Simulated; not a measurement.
# S4ZnIn2, Hartree-Fock: a self-consistent calculation at fixed positions

Program: an electronic-structure code (development build), plane waves with its own PAW datasets. The cell matches entry 8103710 of the Crystallography Open Database, at 0.982 times its volume per atom.

## Input

Lengths are in Å, energies in eV and positions fractional. Keys for the starting density, mixing and convergence are left out.

```yaml
crystal:
  lattice:
    - [3.827007, 0.0, 0.0]
    - [-1.913504, 3.314288, 0.0]
    - [-1.913504, 1.104763, 12.279555]
  atoms:
    - { symbol: S, position: [0.459, 0.541, 0.377] }
    - { symbol: S, position: [0.294, 0.706, 0.882] }
    - { symbol: S, position: [0.872, 0.128, 0.616] }
    - { symbol: S, position: [0.04, 0.96, 0.12] }
    - { symbol: Zn, position: [0.396, 0.604, 0.188] }
    - { symbol: In, position: [0.166, 0.834, 0.498] }
    - { symbol: In, position: [0.937, 0.063, 0.811] }
kpoints:
  mp_grid: { grid: [3, 3, 1], shift: [0, 0, 0] }
magnetization:
  spin_polarized: false
scf:
  occupations: { method: fermi_dirac }
hamiltonian:
  pseudopotentials: { kind: paw }
  xc: hf
basis:
  ecutwfc: 420
```

## Result

The hybrid ran on the mesh above. Its free energy and density were then corrected to a 5×5×2 mesh, by adding the change that a PBE run showed between the two meshes.

- Free energy: -17916.4358 eV per cell, -2559.4908 eV per atom (its zero depends on the PAW datasets)
- Valence electrons: 62
- k-points at the start of the run: 4
- Spin: not polarised

Electrons near each atom are the smooth valence density's integral over a sphere (radii in Å: S 1.32, Zn 1.40, In 1.40). The spheres may overlap, only waves up to 11 Å⁻¹ are summed, and the values aren't ionic charges.

| Atom | Electrons |
|---|---|
| S 1 | 5.41 |
| S 2 | 5.55 |
| S 3 | 5.53 |
| S 4 | 5.48 |
| Zn 5 | 11.35 |
| In 6 | 11.20 |
| In 7 | 11.62 |

Long-wave Fourier components of the smooth valence density, as its integral over the cell times exp(-iG·r), in electrons:

| h k l | d, Å | Re | Im |
|---|---|---|---|
| 0 0 1 | 12.280 | -3.22 | 0.13 |
| 0 0 2 | 6.140 | -3.09 | 0.01 |
| 0 0 3 | 4.093 | -26.6 | -0.26 |
| 1 -1 -1 | 3.301 | 5.93 | 11.6 |
| 0 1 0 | 3.301 | 5.94 | 11.6 |
| 1 0 0 | 3.301 | 5.94 | -11.6 |
| 1 -1 0 | 3.262 | 6.64 | 11.9 |
| 0 1 1 | 3.262 | 6.64 | 11.9 |
| 1 0 -1 | 3.262 | 6.64 | -11.9 |
| 0 1 -1 | 3.119 | -9.95 | -16.0 |
| 1 -1 -2 | 3.119 | -9.95 | -16.0 |
| 1 0 1 | 3.119 | -9.95 | 16.0 |
| 0 0 4 | 3.070 | -2.95 | 0.94 |
| 0 1 2 | 3.023 | 4.60 | 6.73 |

This state isn't known to be the ground state.
